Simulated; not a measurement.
# Rb2Cl6V2Br, PBE +U: a self-consistent calculation at fixed positions

Program: an electronic-structure code (development build), plane waves with its own PAW datasets. The cell is a crystal's, with a point defect. It was generated, and needn't be a real material.

## Input

Lengths are in Å, energies in eV and positions fractional. Keys for the starting density, mixing and convergence are left out.

```yaml
crystal:
  lattice:
    - [7.600657, 0.024683, -0.063956]
    - [-3.778952, 6.264028, -0.027451]
    - [-0.054286, -0.058247, 6.144441]
  atoms:
    - { symbol: Rb, position: [0.329719, 0.666019, 0.756009], spin: 0.0 }
    - { symbol: Rb, position: [0.666722, 0.340852, 0.269382], spin: 0.0 }
    - { symbol: Cl, position: [0.156995, 0.314362, 0.267134], spin: 0.0 }
    - { symbol: Cl, position: [0.845048, 0.167264, 0.76144], spin: 0.0 }
    - { symbol: Cl, position: [0.67842, 0.835453, 0.251988], spin: 0.0 }
    - { symbol: Cl, position: [0.827096, 0.675078, 0.753842], spin: 0.0 }
    - { symbol: Cl, position: [0.175219, 0.844608, 0.256241], spin: 0.0 }
    - { symbol: Cl, position: [0.326833, 0.164944, 0.744942], spin: 0.0 }
    - { symbol: V, position: [0.99373, 0.995544, 0.996838], spin: 2.0 }
    - { symbol: V, position: [0.000283, 0.998101, 0.508933], spin: -2.0 }
    - { symbol: Br, position: [0.398922, 0.761915, 0.263152], spin: 0.0 }
kpoints:
  mp_grid: { grid: [3, 3, 3], shift: [0.5, 0.5, 0.5] }
magnetization:
  spin_polarized: true
scf:
  occupations: { method: gaussian, width: 0.0224 }
hamiltonian:
  pseudopotentials: { kind: paw }
  xc: pbe
  hubbard:
    projectors: all-electron-ortho-atomic
    sites: [{ species: V, l: d, u_eff: 3.77 }]
basis:
  ecutwfc: 420
```

## Result

- Free energy: -21623.9542 eV per cell, -1965.8140 eV per atom (its zero depends on the PAW datasets)
- Energy extrapolated to zero smearing: -21623.9542 eV per cell
- Valence electrons: 93
- k-points at the start of the run: 14
- Spin: collinear
- Total spin moment of the cell: about 1.0 μB

Electrons near each atom are the smooth valence density's integral over a sphere (radii in Å: Rb 1.40, Cl 1.28, V 1.40, Br 1.40). The spheres may overlap, only waves up to 11 Å⁻¹ are summed, and the values aren't ionic charges. The spin moments are the program's own, from other spheres that don't overlap.

| Atom | Electrons | Spin moment, μB |
|---|---|---|
| Rb 1 | 7.46 | 0.00 |
| Rb 2 | 7.42 | 0.00 |
| Cl 3 | 6.28 | 0.00 |
| Cl 4 | 6.24 | 0.01 |
| Cl 5 | 6.69 | 0.04 |
| Cl 6 | 6.26 | 0.00 |
| Cl 7 | 6.49 | 0.03 |
| Cl 8 | 6.23 | 0.01 |
| V 9 | 11.98 | 2.83 |
| V 10 | 11.80 | -2.44 |
| Br 11 | 7.04 | 0.07 |

Long-wave Fourier components of the smooth valence density, as its integral over the cell times exp(-iG·r), in electrons:

| h k l | d, Å | Re | Im |
|---|---|---|---|
| 1 0 0 | 6.519 | 18.3 | -3.09 |
| 1 -1 0 | 6.482 | 20.1 | 4.19 |
| 0 1 0 | 6.275 | 23.3 | 5.65 |
| 0 0 1 | 6.143 | -1.52 | -4.40 |
| 1 0 -1 | 4.527 | 1.59 | -3.52 |
| 1 -1 -1 | 4.470 | -0.95 | -2.82 |
| 1 -1 1 | 4.448 | 1.36 | 4.52 |
| 0 1 -1 | 4.432 | -2.08 | 0.82 |
| 1 0 1 | 4.417 | -0.17 | 5.44 |
| 0 1 1 | 4.349 | 3.10 | 0.86 |
| 2 -1 0 | 3.800 | 24.7 | 1.68 |
| 1 1 0 | 3.675 | 22.2 | -4.07 |
| 1 -2 0 | 3.655 | 22.9 | 2.76 |
| 2 0 0 | 3.260 | 1.63 | 4.16 |

This state isn't known to be the ground state.
